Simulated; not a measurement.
# SO2Gd2, a composed functional: a self-consistent calculation at fixed positions

Program: an electronic-structure code (development build), plane waves with its own PAW datasets. The cell is a known structure type with other elements put in, then strained and with its atoms displaced. It was generated, and needn't be a real material.

## Input

Lengths are in Å, energies in eV and positions fractional. Keys for the starting density, mixing and convergence are left out.

```yaml
crystal:
  lattice:
    - [3.788101, 0.006025, 0.015974]
    - [-1.888833, 3.30035, -0.003836]
    - [0.028269, 0.008483, 6.678809]
  atoms:
    - { symbol: S, position: [0.003962, 0.003374, 0.002131] }
    - { symbol: O, position: [0.33508, 0.678159, 0.625021] }
    - { symbol: O, position: [0.658413, 0.328102, 0.380193] }
    - { symbol: Gd, position: [0.3124, 0.663263, 0.280143] }
    - { symbol: Gd, position: [0.668024, 0.315287, 0.691811] }
kpoints:
  mp_grid: { grid: [6, 5, 3], shift: [0.5, 0.0, 0.5] }
magnetization:
  spin_polarized: false
scf:
  occupations: { method: fermi_dirac }
  lower_state_search: "off"
hamiltonian:
  pseudopotentials: { kind: paw }
  xc: { exchange: rpw86, correlation: lda }
basis:
  ecutwfc: 420
```

## Result

- Free energy: -21030.8807 eV per cell, -4206.1761 eV per atom (its zero depends on the PAW datasets)
- Energy extrapolated to zero smearing: -21030.6277 eV per cell
- Valence electrons: 54
- k-points at the start of the run: 45
- Spin: not polarised

Electrons near each atom are the smooth valence density's integral over a sphere (radii in Å: S 1.32, O 0.95, Gd 1.40). The spheres may overlap, only waves up to 11 Å⁻¹ are summed, and the values aren't ionic charges.

| Atom | Electrons |
|---|---|
| S 1 | 5.46 |
| O 2 | 5.80 |
| O 3 | 5.82 |
| Gd 4 | 15.93 |
| Gd 5 | 16.08 |

Long-wave Fourier components of the smooth valence density, as the integral over the cell of the density times exp(-iG·r), in electrons:

| h k l | d, Å | Re | Im |
|---|---|---|---|
| 0 0 1 | 6.679 | -11.6 | -0.68 |
| 0 0 2 | 3.339 | -15.6 | -3.53 |
| 0 1 0 | 3.303 | -11.7 | -0.67 |
| 1 0 0 | 3.291 | -11.9 | -0.81 |
| 1 -1 0 | 3.282 | -15.4 | -0.13 |
| 0 1 1 | 2.964 | 20.2 | 3.12 |
| 1 0 1 | 2.962 | -3.73 | -2.38 |
| 0 1 -1 | 2.958 | -3.76 | 0.27 |
| 1 -1 1 | 2.952 | 20.1 | 1.48 |
| 1 0 -1 | 2.942 | 21.2 | -0.62 |
| 1 -1 -1 | 2.938 | -1.04 | 1.70 |
| 1 0 2 | 2.354 | 8.56 | 3.26 |
| 0 1 2 | 2.351 | 6.90 | -0.76 |
| 1 -1 2 | 2.348 | 9.19 | 0.20 |

A later search on this cell and these settings reached a state 1.9 meV per atom lower, so the state above isn't the ground state. Spin polarisation was switched off, and a magnetic state may lie much lower.
